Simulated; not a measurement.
# S8B4Ba2, PBE: a self-consistent calculation at fixed positions

Program: an electronic-structure code (development build), plane waves with its own PAW datasets. The cell is strained, with displaced atoms. It was generated, and needn't be a real material.

## Input

Lengths are in Å, energies in eV and positions fractional. Keys for the starting density, mixing and convergence are left out.

```yaml
crystal:
  lattice:
    - [6.784558, 0.004783, 0.022648]
    - [3.38663, -7.849167, 0.20553]
    - [2.182962, 0.140879, -5.791221]
  atoms:
    - { symbol: S, position: [0.288302, 0.027111, 0.736911] }
    - { symbol: S, position: [0.307785, 0.007387, 0.247746] }
    - { symbol: B, position: [0.85265, 0.722462, 0.624595] }
    - { symbol: B, position: [0.611904, 0.257063, 0.155262] }
    - { symbol: B, position: [0.442002, 0.038178, 0.954267] }
    - { symbol: B, position: [0.477921, 0.961859, 0.420707] }
    - { symbol: S, position: [0.468224, 0.249275, 0.9179] }
    - { symbol: S, position: [0.717769, 0.711093, 0.426002] }
    - { symbol: Ba, position: [0.902023, 0.313271, 0.558563] }
    - { symbol: Ba, position: [0.195217, 0.688133, 0.023088] }
    - { symbol: S, position: [0.632082, 0.113248, 0.369992] }
    - { symbol: S, position: [0.781291, 0.881035, 0.824287] }
    - { symbol: S, position: [0.133435, 0.566783, 0.554576] }
    - { symbol: S, position: [0.71234, 0.441616, 0.111311] }
kpoints:
  mp_grid: { grid: [3, 3, 3], shift: [0.5, 0.0, 0.5] }
magnetization:
  spin_polarized: false
scf:
  occupations: { method: fermi_dirac }
  lower_state_search: "off"
hamiltonian:
  pseudopotentials: { kind: paw }
  xc: pbe
basis:
  ecutwfc: 420
```

## Result

- Free energy: -19751.2753 eV per cell, -1410.8054 eV per atom (its zero depends on the PAW datasets)
- Energy extrapolated to zero smearing: -19751.2753 eV per cell
- Valence electrons: 80
- k-points at the start of the run: 14
- Spin: not polarised

Electrons near each atom are the smooth valence density's integral over a sphere (radii in Å: S 1.32, B 1.15, Ba 1.40). The spheres may overlap, only waves up to 11 Å⁻¹ are summed, and the values aren't ionic charges.

| Atom | Electrons |
|---|---|
| S 1 | 5.54 |
| S 2 | 5.87 |
| B 3 | 3.59 |
| B 4 | 3.09 |
| B 5 | 3.31 |
| B 6 | 3.32 |
| S 7 | 5.53 |
| S 8 | 5.55 |
| Ba 9 | 7.34 |
| Ba 10 | 7.30 |
| S 11 | 5.73 |
| S 12 | 5.65 |
| S 13 | 5.54 |
| S 14 | 5.36 |

Long-wave Fourier components of the smooth valence density, as the integral over the cell of the density times exp(-iG·r), in electrons:

| h k l | d, Å | Re | Im |
|---|---|---|---|
| 0 1 0 | 7.845 | 5.50 | -0.95 |
| 1 1 0 | 5.923 | -8.89 | 2.88 |
| 1 0 0 | 5.859 | -5.41 | 3.73 |
| 0 0 1 | 5.793 | -2.25 | 0.32 |
| 1 0 1 | 5.073 | -6.02 | -0.51 |
| 1 1 1 | 4.977 | 6.60 | 2.88 |
| 0 1 -1 | 4.773 | 2.51 | -1.06 |
| 0 1 1 | 4.555 | -0.91 | 1.11 |
| 1 2 0 | 4.070 | -15.0 | -7.31 |
| 1 -1 0 | 4.008 | -14.3 | -11.6 |
| 0 2 0 | 3.922 | -1.17 | -3.94 |
| 1 -1 1 | 3.784 | -1.57 | -4.01 |
| 1 2 1 | 3.667 | -1.59 | 4.72 |
| 1 1 -1 | 3.622 | 11.0 | 9.77 |

This state isn't known to be the ground state.
